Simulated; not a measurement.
# Pb4Y2, r2SCAN: a self-consistent calculation at fixed positions

Program: an electronic-structure code (development build), plane waves with its own PAW datasets. The cell is strained, with displaced atoms. It was generated, and needn't be a real material.

## Input

Lengths are in Å, energies in eV and positions fractional. Keys for the starting density, mixing and convergence are left out.

```yaml
crystal:
  lattice:
    - [4.690182, 0.016049, -0.00515]
    - [2.316062, -8.33043, -0.025523]
    - [0.005037, -0.012408, -4.553692]
  atoms:
    - { symbol: Pb, position: [0.440393, 0.141665, 0.755688] }
    - { symbol: Pb, position: [0.597208, 0.844801, 0.247479] }
    - { symbol: "Y", position: [0.105832, 0.803889, 0.728252] }
    - { symbol: "Y", position: [0.919923, 0.188825, 0.255428] }
    - { symbol: Pb, position: [0.728681, 0.503763, 0.778912] }
    - { symbol: Pb, position: [0.242123, 0.496412, 0.246482] }
kpoints:
  mp_grid: { grid: [4, 2, 4], shift: [0.0, 0.5, 0.5] }
magnetization:
  spin_polarized: false
scf:
  occupations: { method: fermi_dirac }
  lower_state_search: "off"
hamiltonian:
  pseudopotentials: { kind: paw }
  xc: r2scan
basis:
  ecutwfc: 500
```

## Result

- Free energy: -55405.8217 eV per cell, -9234.3036 eV per atom (its zero depends on the PAW datasets)
- Energy extrapolated to zero smearing: -55405.7616 eV per cell
- Valence electrons: 78
- k-points at the start of the run: 16
- Spin: not polarised

Electrons near each atom are the smooth valence density's integral over a sphere (radii in Å: Pb 1.40, Y 1.40). The spheres may overlap, only waves up to 11 Å⁻¹ are summed, and the values aren't ionic charges.

| Atom | Electrons |
|---|---|
| Pb 1 | 12.10 |
| Pb 2 | 12.10 |
| Y 3 | 8.76 |
| Y 4 | 8.74 |
| Pb 5 | 12.06 |
| Pb 6 | 12.06 |

Long-wave Fourier components of the smooth valence density, as its integral over the cell times exp(-iG·r), in electrons:

| h k l | d, Å | Re | Im |
|---|---|---|---|
| 0 1 0 | 8.338 | -3.41 | 0.82 |
| 0 0 1 | 4.554 | 1.35 | -0.22 |
| 1 0 0 | 4.523 | -6.57 | 1.05 |
| 1 1 0 | 4.507 | -6.20 | 0.76 |
| 0 2 0 | 4.169 | 3.39 | -0.99 |
| 0 1 1 | 4.006 | 0.27 | -0.29 |
| 0 1 -1 | 3.987 | -4.37 | -1.28 |
| 1 -1 0 | 3.597 | -4.12 | 0.82 |
| 1 2 0 | 3.572 | -6.62 | 0.27 |
| 1 0 1 | 3.210 | -3.57 | -1.27 |
| 1 1 1 | 3.209 | 1.61 | 0.85 |
| 1 0 -1 | 3.208 | 0.95 | 4.48 |
| 1 1 -1 | 3.197 | -3.60 | -3.76 |
| 0 2 1 | 3.083 | 10.7 | 0.32 |

This state isn't known to be the ground state.
